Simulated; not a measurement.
# CuO2Ca2Br2, r2SCAN: a self-consistent calculation at fixed positions

Program: an electronic-structure code (development build), plane waves with its own PAW datasets. The cell is strained, with displaced atoms. It was generated, and needn't be a real material.

## Input

Lengths are in Å, energies in eV and positions fractional. Keys for the starting density, mixing and convergence are left out.

```yaml
crystal:
  lattice:
    - [0.10131, 3.976851, 0.065974]
    - [3.813882, 0.10131, -0.058527]
    - [2.087971, 1.892116, -8.917377]
  atoms:
    - { symbol: Cu, position: [0.010185, 0.01629, 0.99052], spin: 1.0 }
    - { symbol: O, position: [0.492076, 0.015313, 0.994053], spin: 0.0 }
    - { symbol: O, position: [0.999427, 0.502943, 0.001988], spin: 0.0 }
    - { symbol: Ca, position: [0.410746, 0.416708, 0.189046], spin: 0.0 }
    - { symbol: Ca, position: [0.582601, 0.587688, 0.821875], spin: 0.0 }
    - { symbol: Br, position: [0.18299, 0.156057, 0.669787], spin: 0.0 }
    - { symbol: Br, position: [0.826542, 0.838768, 0.336139], spin: 0.0 }
kpoints:
  mp_grid: { grid: [5, 5, 2], shift: [0.0, 0.5, 0.5] }
magnetization:
  spin_polarized: true
scf:
  occupations: { method: methfessel_paxton, width: 0.0971 }
hamiltonian:
  pseudopotentials: { kind: paw }
  xc: r2scan
basis:
  ecutwfc: 500
```

## Result

- Free energy: -17007.0187 eV per cell, -2429.5741 eV per atom (its zero depends on the PAW datasets)
- Energy extrapolated to zero smearing: -17007.0186 eV per cell
- Valence electrons: 65
- k-points at the start of the run: 25
- Spin: collinear
- Total spin moment of the cell: about 0.0 μB

Electrons near each atom are the smooth valence density's integral over a sphere (radii in Å: Cu 1.40, O 0.95, Ca 1.40, Br 1.40). The spheres may overlap, only waves up to 11 Å⁻¹ are summed, and the values aren't ionic charges. The spin moments are the program's own, from other spheres that don't overlap.

| Atom | Electrons | Spin moment, μB |
|---|---|---|
| Cu 1 | 19.19 | 0.04 |
| O 2 | 5.70 | 0.01 |
| O 3 | 5.71 | 0.00 |
| Ca 4 | 8.37 | 0.00 |
| Ca 5 | 8.45 | 0.00 |
| Br 6 | 6.15 | 0.00 |
| Br 7 | 6.16 | 0.00 |

Long-wave Fourier components of the smooth valence density, as its integral over the cell times exp(-iG·r), in electrons:

| h k l | d, Å | Re | Im |
|---|---|---|---|
| 0 0 1 | 8.914 | 31.0 | 1.12 |
| 0 0 2 | 4.457 | 12.8 | 3.07 |
| 1 0 0 | 3.905 | 8.06 | -1.60 |
| 1 0 1 | 3.848 | 9.70 | -0.67 |
| 0 1 1 | 3.749 | 8.71 | -0.31 |
| 0 1 0 | 3.701 | 8.72 | -1.76 |
| 1 0 -1 | 3.355 | 9.41 | -1.66 |
| 0 1 2 | 3.253 | 10.6 | 0.29 |
| 1 0 2 | 3.251 | 10.6 | 0.45 |
| 0 1 -1 | 3.162 | 9.52 | -3.18 |
| 0 0 3 | 2.971 | 18.2 | 3.68 |
| 1 1 1 | 2.824 | 21.0 | -1.80 |
| 1 0 -2 | 2.699 | 25.8 | -1.37 |
| 1 1 0 | 2.693 | 7.69 | -1.97 |

This state isn't known to be the ground state.
